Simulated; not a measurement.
# Br8Rb2Au2, r2SCAN: a self-consistent calculation at fixed positions

Program: an electronic-structure code (development build), plane waves with its own PAW datasets. The cell is a known structure type with other elements put in, at an estimated volume. It was generated, and needn't be a real material.

## Input

Lengths are in Å, energies in eV and positions fractional. Keys for the starting density, mixing and convergence are left out.

```yaml
crystal:
  lattice:
    - [0.0, 6.144844, 0.0]
    - [1.401039, -3.072422, 6.360705]
    - [10.161585, 0.0, 0.0]
  atoms:
    - { symbol: Br, position: [0.313, 0.0374, 0.1446] }
    - { symbol: Br, position: [0.7756, 0.9626, 0.3554] }
    - { symbol: Br, position: [0.687, 0.9626, 0.8554] }
    - { symbol: Br, position: [0.2244, 0.0374, 0.6446] }
    - { symbol: Rb, position: [0.7263, 0.5, 0.75] }
    - { symbol: Rb, position: [0.2737, 0.5, 0.25] }
    - { symbol: Br, position: [0.1645, 0.371, 0.9306] }
    - { symbol: Br, position: [0.2935, 0.629, 0.5694] }
    - { symbol: Br, position: [0.8355, 0.629, 0.0694] }
    - { symbol: Br, position: [0.7065, 0.371, 0.4306] }
    - { symbol: Au, position: [0.0, 0.0, 0.0] }
    - { symbol: Au, position: [0.5, 0.0, 0.5] }
kpoints:
  mp_grid: { grid: [3, 3, 2], shift: [0.0, 0.5, 0.5] }
magnetization:
  spin_polarized: false
scf:
  occupations: { method: gaussian, width: 0.1685 }
  lower_state_search: "off"
hamiltonian:
  pseudopotentials: { kind: paw }
  xc: r2scan
basis:
  ecutwfc: 500
```

## Result

- Free energy: -55236.0866 eV per cell, -4603.0072 eV per atom (its zero depends on the PAW datasets)
- Energy extrapolated to zero smearing: -55236.0866 eV per cell
- Valence electrons: 112
- k-points at the start of the run: 6
- Spin: not polarised

Electrons near each atom are the smooth valence density's integral over a sphere (radii in Å: Br 1.40, Rb 1.40, Au 1.40). The spheres may overlap, only waves up to 11 Å⁻¹ are summed, and the values aren't ionic charges.

| Atom | Electrons |
|---|---|
| Br 1 | 6.15 |
| Br 2 | 6.15 |
| Br 3 | 6.15 |
| Br 4 | 6.15 |
| Rb 5 | 7.45 |
| Rb 6 | 7.45 |
| Br 7 | 6.18 |
| Br 8 | 6.18 |
| Br 9 | 6.18 |
| Br 10 | 6.18 |
| Au 11 | 18.09 |
| Au 12 | 18.09 |

Long-wave Fourier components of the smooth valence density, as the integral over the cell of the density times exp(-iG·r), in electrons:

| h k l | d, Å | Re | Im |
|---|---|---|---|
| 0 1 0 | 6.361 | 25.6 | 0.00 |
| 1 0 0 | 5.533 | -1.86 | 0.00 |
| 1 -1 0 | 5.533 | 1.86 | 0.00 |
| 1 0 1 | 5.037 | 30.6 | 0.00 |
| 1 -1 -1 | 5.037 | 30.6 | 0.00 |
| 0 0 2 | 4.962 | 26.4 | 0.00 |
| 1 0 -1 | 4.651 | 38.2 | 0.00 |
| 1 -1 1 | 4.651 | 38.2 | 0.00 |
| 0 1 2 | 4.398 | 35.0 | 0.00 |
| 1 0 2 | 3.879 | -12.7 | 0.00 |
| 1 -1 -2 | 3.879 | 12.7 | 0.00 |
| 0 1 -2 | 3.559 | 21.3 | 0.00 |
| 1 0 -2 | 3.533 | 17.3 | 0.00 |
| 1 -1 2 | 3.533 | -17.3 | 0.00 |

This state isn't known to be the ground state.
